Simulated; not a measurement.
# O6F2Be4B2, a composed functional: a self-consistent calculation at fixed positions

Program: an electronic-structure code (development build), plane waves with its own PAW datasets. The cell matches entry 1511453 of the Crystallography Open Database, at 1.041 times its volume per atom.

## Input

Lengths are in Å, energies in eV and positions fractional. Keys for the starting density, mixing and convergence are left out.

```yaml
crystal:
  lattice:
    - [3.895173, 2.24934, 0.0]
    - [3.895173, -2.24934, 0.0]
    - [2.589299, 0.0, -8.427134]
  atoms:
    - { symbol: O, position: [0.0608, 0.9392, 0.25] }
    - { symbol: O, position: [0.9392, 0.0608, 0.75] }
    - { symbol: F, position: [0.5, 0.0, 0.0] }
    - { symbol: F, position: [0.0, 0.5, 0.5] }
    - { symbol: Be, position: [0.4378, 0.9356, 0.1814] }
    - { symbol: Be, position: [0.0644, 0.5622, 0.3186] }
    - { symbol: Be, position: [0.5622, 0.0644, 0.8186] }
    - { symbol: Be, position: [0.9356, 0.4378, 0.6814] }
    - { symbol: B, position: [0.7503, 0.2497, 0.25] }
    - { symbol: B, position: [0.2497, 0.7503, 0.75] }
    - { symbol: O, position: [0.5602, 0.7486, 0.7522] }
    - { symbol: O, position: [0.2514, 0.4398, 0.7478] }
    - { symbol: O, position: [0.4398, 0.2514, 0.2478] }
    - { symbol: O, position: [0.7486, 0.5602, 0.2522] }
kpoints:
  mp_grid: { grid: [5, 5, 2], shift: [0.5, 0.5, 0.0] }
magnetization:
  spin_polarized: false
scf:
  occupations: { method: fermi_dirac }
  lower_state_search: "off"
hamiltonian:
  pseudopotentials: { kind: paw }
  xc: { exchange: pbe, correlation: lda }
basis:
  ecutwfc: 420
```

## Result

- Free energy: -5811.4114 eV per cell, -415.1008 eV per atom (its zero depends on the PAW datasets)
- Energy extrapolated to zero smearing: -5811.4114 eV per cell
- Valence electrons: 64
- k-points at the start of the run: 18
- Spin: not polarised

Electrons near each atom are the smooth valence density's integral over a sphere (radii in Å: O 0.95, F 0.96, Be 1.31, B 1.15). The spheres may overlap, only waves up to 11 Å⁻¹ are summed, and the values aren't ionic charges.

| Atom | Electrons |
|---|---|
| O 1 | 6.00 |
| O 2 | 6.00 |
| F 3 | 6.86 |
| F 4 | 6.86 |
| Be 5 | 4.65 |
| Be 6 | 4.65 |
| Be 7 | 4.65 |
| Be 8 | 4.65 |
| B 9 | 5.04 |
| B 10 | 5.04 |
| O 11 | 5.99 |
| O 12 | 5.99 |
| O 13 | 5.99 |
| O 14 | 5.99 |

Long-wave Fourier components of the smooth valence density, as the integral over the cell of the density times exp(-iG·r), in electrons:

| h k l | d, Å | Re | Im |
|---|---|---|---|
| 0 0 2 | 4.214 | -25.1 | 0.00 |
| 0 1 0 | 3.851 | -0.12 | 0.00 |
| 1 0 0 | 3.851 | -0.12 | 0.00 |
| 1 1 0 | 3.723 | -8.31 | 0.00 |
| 0 1 1 | 3.723 | 8.76 | 0.00 |
| 1 0 1 | 3.723 | -8.76 | 0.00 |
| 0 1 -1 | 3.317 | 16.8 | 0.00 |
| 1 0 -1 | 3.317 | -16.8 | 0.00 |
| 1 1 2 | 3.315 | -16.5 | 0.00 |
| 0 1 2 | 3.085 | -0.25 | 0.00 |
| 1 0 2 | 3.085 | -0.25 | 0.00 |
| 0 1 -2 | 2.649 | 0.39 | 0.00 |
| 1 0 -2 | 2.649 | 0.39 | 0.00 |
| 1 1 -2 | 2.455 | -13.0 | 0.00 |

This state isn't known to be the ground state.
